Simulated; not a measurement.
# Ba2B2O6Mg, r2SCAN: a self-consistent calculation at fixed positions

Program: an electronic-structure code (development build), plane waves with its own PAW datasets. The cell is strained, with displaced atoms. It was generated, and needn't be a real material. It carries a charge of -1 e.

## Input

Lengths are in Å, energies in eV and positions fractional. Keys for the starting density, mixing and convergence are left out.

```yaml
crystal:
  lattice:
    - [2.703704, 4.682564, 0.001805]
    - [-2.714133, 4.688584, 0.015086]
    - [-0.010212, -3.113665, 5.533633]
  atoms:
    - { symbol: Ba, position: [0.231426, 0.203553, 0.674065] }
    - { symbol: Ba, position: [0.779168, 0.776218, 0.328584] }
    - { symbol: B, position: [0.425622, 0.402531, 0.242323] }
    - { symbol: B, position: [0.58597, 0.582041, 0.775866] }
    - { symbol: O, position: [0.276501, 0.710942, 0.230244] }
    - { symbol: O, position: [0.25157, 0.267078, 0.227154] }
    - { symbol: O, position: [0.691973, 0.289026, 0.234522] }
    - { symbol: O, position: [0.734216, 0.30254, 0.788143] }
    - { symbol: O, position: [0.282758, 0.737386, 0.761654] }
    - { symbol: O, position: [0.736224, 0.745139, 0.775102] }
    - { symbol: Mg, position: [0.003369, 0.014928, 0.005849] }
kpoints:
  mp_grid: { grid: [4, 4, 3], shift: [0.0, 0.0, 0.0] }
magnetization:
  spin_polarized: false
scf:
  occupations: { method: tetrahedron }
  lower_state_search: "off"
hamiltonian:
  pseudopotentials: { kind: paw }
  xc: r2scan
total_charge: -1
basis:
  ecutwfc: 500
```

## Result

- Free energy: -17583.6566 eV per cell, -1598.5142 eV per atom (its zero depends on the PAW datasets)
- Valence electrons: 73
- k-points at the start of the run: 26
- Spin: not polarised

Electrons near each atom are the smooth valence density's integral over a sphere (radii in Å: Ba 1.40, B 1.15, O 0.95, Mg 1.40). The spheres may overlap, only waves up to 11 Å⁻¹ are summed, and the values aren't ionic charges.

| Atom | Electrons |
|---|---|
| Ba 1 | 7.51 |
| Ba 2 | 7.53 |
| B 3 | 5.47 |
| B 4 | 5.17 |
| O 5 | 5.85 |
| O 6 | 5.90 |
| O 7 | 6.02 |
| O 8 | 5.96 |
| O 9 | 5.90 |
| O 10 | 5.84 |
| Mg 11 | 9.37 |

Long-wave Fourier components of the smooth valence density, as the integral over the cell of the density times exp(-iG·r), in electrons:

| h k l | d, Å | Re | Im |
|---|---|---|---|
| 0 0 1 | 5.539 | 7.28 | -0.40 |
| 0 1 0 | 4.525 | 2.11 | -0.34 |
| 1 0 0 | 4.507 | 1.69 | -0.33 |
| 1 1 -1 | 4.505 | 3.38 | -0.82 |
| 1 1 0 | 4.088 | 9.90 | -2.02 |
| 1 0 -1 | 4.086 | 9.13 | 0.41 |
| 0 1 -1 | 4.077 | 8.99 | -2.47 |
| 0 1 1 | 3.121 | 0.82 | -0.35 |
| 1 0 1 | 3.105 | 1.72 | 0.86 |
| 1 1 -2 | 3.103 | 1.71 | -0.23 |
| 0 0 2 | 2.770 | -23.3 | 0.61 |
| 1 1 1 | 2.715 | 17.1 | -1.41 |
| 1 0 -2 | 2.714 | 20.7 | 0.98 |
| 1 -1 0 | 2.709 | 7.17 | -0.90 |

This state isn't known to be the ground state.
